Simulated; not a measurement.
# O3PbTi, HSE06: a self-consistent calculation at fixed positions

Program: an electronic-structure code (development build), plane waves with its own PAW datasets. The cell is strained, with displaced atoms. It was generated, and needn't be a real material.

## Input

Lengths are in Å, energies in eV and positions fractional. Keys for the starting density, mixing and convergence are left out.

```yaml
crystal:
  lattice:
    - [3.86283338, -0.00506337, -0.05135176]
    - [-0.00506337, 3.80990348, -0.03883643]
    - [-0.05438901, -0.04113345, 4.09056891]
  atoms:
    - { symbol: O, position: [0.49693449, 0.00434326, 0.61090229], spin: 0.0 }
    - { symbol: O, position: [0.99716723, 0.49667983, 0.6121682], spin: 0.0 }
    - { symbol: O, position: [0.49610854, 0.50308268, 0.13741675], spin: 0.0 }
    - { symbol: Pb, position: [0.99806325, 0.9994763, 0.99952318], spin: 0.0 }
    - { symbol: Ti, position: [0.50089019, 0.49590283, 0.53069325], spin: 1.0 }
kpoints:
  mp_grid: { grid: [3, 3, 3], shift: [0, 0, 0] }
magnetization:
  spin_polarized: true
scf:
  occupations: { method: fermi_dirac }
hamiltonian:
  pseudopotentials: { kind: paw }
  xc: hse06
basis:
  ecutwfc: 420
```

## Result

The hybrid ran on the mesh above. Its free energy and density were then corrected to a 5×5×5 mesh, by adding the change that a PBE run showed between the two meshes.

- Free energy: -16114.4862 eV per cell, -3222.8972 eV per atom (its zero depends on the PAW datasets)
- Valence electrons: 44
- k-points at the start of the run: 14
- Spin: collinear, with every site's spin moment under 0.01 μB

Electrons near each atom are the smooth valence density's integral over a sphere (radii in Å: O 0.95, Pb 1.40, Ti 1.40). The spheres may overlap, only waves up to 11 Å⁻¹ are summed, and the values aren't ionic charges.

| Atom | Electrons |
|---|---|
| O 1 | 5.80 |
| O 2 | 5.79 |
| O 3 | 5.89 |
| Pb 4 | 11.85 |
| Ti 5 | 12.80 |

Long-wave Fourier components of the smooth valence density, as the integral over the cell of the density times exp(-iG·r), in electrons:

| h k l | d, Å | Re | Im |
|---|---|---|---|
| 0 0 1 | 4.089 | -3.63 | 4.42 |
| 1 0 0 | 3.862 | -4.32 | 0.03 |
| 0 1 0 | 3.809 | -4.31 | -0.34 |
| 1 0 -1 | 2.846 | 11.1 | -2.06 |
| 0 1 -1 | 2.816 | 10.6 | -1.57 |
| 1 0 1 | 2.771 | 10.6 | 1.98 |
| 0 1 1 | 2.759 | 10.9 | 2.35 |
| 1 -1 0 | 2.716 | 9.04 | -0.15 |
| 1 1 0 | 2.708 | 9.01 | 0.13 |
| 1 1 -1 | 2.293 | 7.72 | 6.49 |
| 1 -1 -1 | 2.267 | 7.39 | 6.78 |
| 1 -1 1 | 2.258 | 7.86 | -5.87 |
| 1 1 1 | 2.224 | 7.49 | -6.13 |
| 0 0 2 | 2.044 | 9.50 | -11.2 |

This state isn't known to be the ground state. A hybrid can settle in a wrong state on a partly filled d or f shell, so these values are doubtful.
